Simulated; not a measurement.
# I4Tl2Ag2, HSE06: a self-consistent calculation at fixed positions

Program: an electronic-structure code (development build), plane waves with its own PAW datasets. The cell is strained, with displaced atoms. It was generated, and needn't be a real material.

## Input

Lengths are in Å, energies in eV and positions fractional. Keys for the starting density, mixing and convergence are left out.

```yaml
crystal:
  lattice:
    - [-4.199573, 4.181655, 3.856335]
    - [4.182486, -4.179701, 3.835605]
    - [4.217456, 4.197584, -3.854209]
  atoms:
    - { symbol: I, position: [0.683881, 0.164922, 0.84369] }
    - { symbol: I, position: [0.161061, 0.318331, 0.511769] }
    - { symbol: I, position: [0.311751, 0.787028, 0.129056] }
    - { symbol: I, position: [0.838769, 0.67002, 0.519458] }
    - { symbol: Tl, position: [0.248405, 0.226265, 0.001352] }
    - { symbol: Tl, position: [0.723028, 0.752626, 0.005396] }
    - { symbol: Ag, position: [0.281469, 0.72944, 0.50331] }
    - { symbol: Ag, position: [0.780522, 0.248408, 0.486909] }
kpoints:
  mp_grid: { grid: [2, 2, 2], shift: [0, 0, 0] }
magnetization:
  spin_polarized: false
scf:
  occupations: { method: fermi_dirac }
hamiltonian:
  pseudopotentials: { kind: paw }
  xc: hse06
basis:
  ecutwfc: 420
```

## Result

The hybrid ran on the mesh above. Its free energy and density were then corrected to a 3×3×3 mesh, by adding the change that a PBE run showed between the two meshes.

- Free energy: -68156.8472 eV per cell, -8519.6059 eV per atom (its zero depends on the PAW datasets)
- Valence electrons: 132
- k-points at the start of the run: 8
- Spin: not polarised

Electrons near each atom are the smooth valence density's integral over a sphere (radii in Å: I 1.40, Tl 1.40, Ag 1.40). The spheres may overlap, only waves up to 11 Å⁻¹ are summed, and the values aren't ionic charges.

| Atom | Electrons |
|---|---|
| I 1 | 15.11 |
| I 2 | 15.22 |
| I 3 | 15.10 |
| I 4 | 15.12 |
| Tl 5 | 11.11 |
| Tl 6 | 11.12 |
| Ag 7 | 18.01 |
| Ag 8 | 18.11 |

Long-wave Fourier components of the smooth valence density, as its integral over the cell times exp(-iG·r), in electrons:

| h k l | d, Å | Re | Im |
|---|---|---|---|
| 0 0 1 | 5.945 | -23.3 | 2.95 |
| 1 -1 0 | 5.920 | -25.3 | 12.7 |
| 1 0 -1 | 5.685 | -4.46 | -2.32 |
| 1 0 0 | 5.668 | 2.25 | -0.24 |
| 0 1 -1 | 5.665 | 4.50 | 1.14 |
| 0 1 0 | 5.660 | -2.54 | 1.19 |
| 1 -1 -1 | 4.200 | 17.2 | -5.28 |
| 1 -1 1 | 4.190 | 19.1 | -4.45 |
| 1 1 -1 | 3.846 | 2.60 | 6.71 |
| 1 0 -2 | 3.384 | 33.3 | -2.23 |
| 0 1 -2 | 3.377 | -36.1 | -2.01 |
| 2 -1 -1 | 3.375 | -36.3 | 0.38 |
| 0 1 1 | 3.374 | 31.9 | 4.48 |
| 1 0 1 | 3.373 | -33.0 | -1.23 |

This state isn't known to be the ground state.
